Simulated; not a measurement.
# Na4HgP2, PBE: a self-consistent calculation at fixed positions

Program: an electronic-structure code (development build), plane waves with its own PAW datasets. The cell is strained, with displaced atoms. It was generated, and needn't be a real material.

## Input

Lengths are in Å, energies in eV and positions fractional. Keys for the starting density, mixing and convergence are left out.

```yaml
crystal:
  lattice:
    - [4.92299, -0.00093, 0.070852]
    - [-2.4623, 4.349555, -0.146967]
    - [0.120542, -3.117541, 8.226327]
  atoms:
    - { symbol: Na, position: [0.246793, 0.411239, 0.633765] }
    - { symbol: Na, position: [0.780609, 0.594434, 0.390015] }
    - { symbol: Hg, position: [0.007431, 0.031374, 0.986396] }
    - { symbol: P, position: [0.081118, 0.175943, 0.288943] }
    - { symbol: P, position: [0.937818, 0.801589, 0.68922] }
    - { symbol: Na, position: [0.373747, 0.805025, 0.218967] }
    - { symbol: Na, position: [0.605465, 0.152326, 0.766672] }
kpoints:
  mp_grid: { grid: [4, 5, 3], shift: [0.5, 0.0, 0.5] }
magnetization:
  spin_polarized: false
scf:
  occupations: { method: fermi_dirac }
  lower_state_search: "off"
hamiltonian:
  pseudopotentials: { kind: paw }
  xc: pbe
basis:
  ecutwfc: 420
```

## Result

- Free energy: -21272.6450 eV per cell, -3038.9493 eV per atom (its zero depends on the PAW datasets)
- Energy extrapolated to zero smearing: -21272.6444 eV per cell
- Valence electrons: 66
- k-points at the start of the run: 30
- Spin: not polarised

Electrons near each atom are the smooth valence density's integral over a sphere (radii in Å: Na 1.40, Hg 1.40, P 1.39). The spheres may overlap, only waves up to 11 Å⁻¹ are summed, and the values aren't ionic charges.

| Atom | Electrons |
|---|---|
| Na 1 | 8.33 |
| Na 2 | 8.39 |
| Hg 3 | 18.67 |
| P 4 | 4.40 |
| P 5 | 4.51 |
| Na 6 | 8.30 |
| Na 7 | 8.30 |

Long-wave Fourier components of the smooth valence density, as its integral over the cell times exp(-iG·r), in electrons:

| h k l | d, Å | Re | Im |
|---|---|---|---|
| 0 0 1 | 8.141 | 6.06 | 2.37 |
| 0 1 -1 | 4.317 | 11.3 | -5.28 |
| 1 0 0 | 4.219 | 11.7 | -1.91 |
| 1 -1 0 | 4.180 | 12.8 | 2.20 |
| 1 -1 1 | 4.106 | 6.62 | 5.35 |
| 0 0 2 | 4.071 | -3.58 | 0.50 |
| 1 0 -1 | 4.043 | 12.6 | -1.85 |
| 0 1 0 | 4.027 | 11.6 | -1.66 |
| 0 1 -2 | 3.631 | 6.08 | -4.34 |
| 1 0 1 | 3.506 | 8.35 | -2.03 |
| 1 -1 -1 | 3.424 | 7.04 | 2.47 |
| 1 -1 2 | 3.304 | 34.4 | 1.81 |
| 1 0 -2 | 3.221 | 34.8 | -1.48 |
| 0 1 1 | 3.165 | 34.9 | -0.95 |

This state isn't known to be the ground state.
